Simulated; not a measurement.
# CuCo2P2O8, r2SCAN: a self-consistent calculation at fixed positions

Program: an electronic-structure code (development build), plane waves with its own PAW datasets. The cell is a known structure type with other elements put in, then strained and with its atoms displaced. It was generated, and needn't be a real material.

## Input

Lengths are in Å, energies in eV and positions fractional. Keys for the starting density, mixing and convergence are left out.

```yaml
crystal:
  lattice:
    - [4.64004, 0.04799, 0.003657]
    - [1.905895, 4.852539, 0.142794]
    - [0.402352, 2.044991, 6.143582]
  atoms:
    - { symbol: Cu, position: [0.505448, 0.996338, 0.50612] }
    - { symbol: Co, position: [0.213554, 0.734553, 0.188496] }
    - { symbol: Co, position: [0.790345, 0.262592, 0.805312] }
    - { symbol: P, position: [0.868896, 0.336817, 0.281679] }
    - { symbol: P, position: [0.134094, 0.663921, 0.714978] }
    - { symbol: O, position: [0.188832, 0.327693, 0.335326] }
    - { symbol: O, position: [0.820699, 0.664904, 0.666637] }
    - { symbol: O, position: [0.730688, 0.22598, 0.493693] }
    - { symbol: O, position: [0.269784, 0.776952, 0.50627] }
    - { symbol: O, position: [0.892198, 0.146706, 0.143312] }
    - { symbol: O, position: [0.117956, 0.847485, 0.860678] }
    - { symbol: O, position: [0.677398, 0.634645, 0.173182] }
    - { symbol: O, position: [0.324932, 0.361734, 0.829002] }
kpoints:
  mp_grid: { grid: [4, 4, 3], shift: [0.5, 0.5, 0.0] }
magnetization:
  spin_polarized: false
scf:
  occupations: { method: cold, width: 0.0623 }
  lower_state_search: "off"
hamiltonian:
  pseudopotentials: { kind: paw }
  xc: r2scan
basis:
  ecutwfc: 500
```

## Result

- Free energy: -22958.2586 eV per cell, -1766.0199 eV per atom (its zero depends on the PAW datasets)
- Energy extrapolated to zero smearing: -22958.2577 eV per cell
- Valence electrons: 111
- k-points at the start of the run: 24
- Spin: not polarised

Electrons near each atom are the smooth valence density's integral over a sphere (radii in Å: Cu 1.40, Co 1.39, P 1.39, O 0.95). The spheres may overlap, only waves up to 11 Å⁻¹ are summed, and the values aren't ionic charges.

| Atom | Electrons |
|---|---|
| Cu 1 | 19.79 |
| Co 2 | 16.46 |
| Co 3 | 16.43 |
| P 4 | 10.88 |
| P 5 | 10.88 |
| O 6 | 5.99 |
| O 7 | 6.03 |
| O 8 | 6.03 |
| O 9 | 6.04 |
| O 10 | 5.95 |
| O 11 | 5.93 |
| O 12 | 6.06 |
| O 13 | 6.03 |

Long-wave Fourier components of the smooth valence density, as its integral over the cell times exp(-iG·r), in electrons:

| h k l | d, Å | Re | Im |
|---|---|---|---|
| 0 0 1 | 6.081 | -12.4 | 0.78 |
| 0 1 0 | 4.542 | 6.75 | 0.25 |
| 0 1 1 | 4.441 | -0.92 | 0.88 |
| 1 0 0 | 4.291 | 0.20 | 0.09 |
| 1 1 0 | 3.946 | 17.3 | -0.11 |
| 1 1 1 | 3.729 | 19.4 | -0.55 |
| 1 0 -1 | 3.630 | 34.9 | -0.84 |
| 1 0 1 | 3.393 | 2.87 | -1.42 |
| 0 1 -1 | 3.157 | -27.8 | -0.29 |
| 0 1 2 | 3.057 | 47.6 | 0.28 |
| 0 0 2 | 3.041 | -9.29 | -1.75 |
| 1 1 -1 | 3.007 | 25.9 | 0.46 |
| 1 1 2 | 2.735 | -22.0 | 0.85 |
| 1 -1 -1 | 2.691 | 7.65 | 0.59 |

This state isn't known to be the ground state.
